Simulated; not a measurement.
# Ag2Ga2S4, PBE: a self-consistent calculation at fixed positions

Program: an electronic-structure code (development build), plane waves with its own PAW datasets. The cell matches entry 9009931 of the Crystallography Open Database, at 1.013 times its volume per atom.

## Input

Lengths are in Å, energies in eV and positions fractional. Keys for the starting density, mixing and convergence are left out.

```yaml
crystal:
  lattice:
    - [0.0, 5.779122, 0.0]
    - [5.779122, 0.0, 0.0]
    - [2.889561, 2.889561, -5.169974]
  atoms:
    - { symbol: Ag, position: [0.0, 0.0, 0.0] }
    - { symbol: Ag, position: [0.75, 0.25, 0.5] }
    - { symbol: Ga, position: [0.5, 0.5, 0.0] }
    - { symbol: Ga, position: [0.25, 0.75, 0.5] }
    - { symbol: S, position: [0.375, 0.429, 0.75] }
    - { symbol: S, position: [0.571, 0.125, 0.25] }
    - { symbol: S, position: [0.875, 0.821, 0.75] }
    - { symbol: S, position: [0.179, 0.625, 0.25] }
kpoints:
  mp_grid: { grid: [4, 4, 4], shift: [0.0, 0.0, 0.0] }
magnetization:
  spin_polarized: false
scf:
  occupations: { method: fermi_dirac, width: 0.0209 }
  lower_state_search: "off"
hamiltonian:
  pseudopotentials: { kind: paw }
  xc: pbe
basis:
  ecutwfc: 420
```

## Result

- Free energy: -26359.2869 eV per cell, -3294.9109 eV per atom (its zero depends on the PAW datasets)
- Energy extrapolated to zero smearing: -26359.2869 eV per cell
- Valence electrons: 88
- k-points at the start of the run: 13
- Spin: not polarised

Electrons near each atom are the smooth valence density's integral over a sphere (radii in Å: Ag 1.40, Ga 1.40, S 1.32). The spheres may overlap, only waves up to 11 Å⁻¹ are summed, and the values aren't ionic charges.

| Atom | Electrons |
|---|---|
| Ag 1 | 17.98 |
| Ag 2 | 17.98 |
| Ga 3 | 12.46 |
| Ga 4 | 12.46 |
| S 5 | 5.45 |
| S 6 | 5.45 |
| S 7 | 5.45 |
| S 8 | 5.45 |

Long-wave Fourier components of the smooth valence density, as its integral over the cell times exp(-iG·r), in electrons:

| h k l | d, Å | Re | Im |
|---|---|---|---|
| 0 1 0 | 5.045 | 3.05 | -3.05 |
| 0 1 1 | 5.045 | 3.05 | 3.05 |
| 1 0 0 | 5.045 | 3.05 | 3.05 |
| 1 0 1 | 5.045 | 3.05 | -3.05 |
| 1 1 0 | 3.206 | 45.1 | 11.1 |
| 1 1 2 | 3.206 | 45.1 | -11.1 |
| 1 -1 1 | 3.206 | 45.1 | 11.1 |
| 1 -1 -1 | 3.206 | 45.1 | -11.1 |
| 0 1 2 | 2.960 | 4.87 | -4.87 |
| 0 1 -1 | 2.960 | 4.87 | 4.87 |
| 1 0 2 | 2.960 | 4.87 | 4.87 |
| 1 0 -1 | 2.960 | 4.87 | -4.87 |
| 0 2 1 | 2.890 | 33.6 | 0.00 |
| 2 0 1 | 2.890 | 33.6 | 0.00 |

This state isn't known to be the ground state.
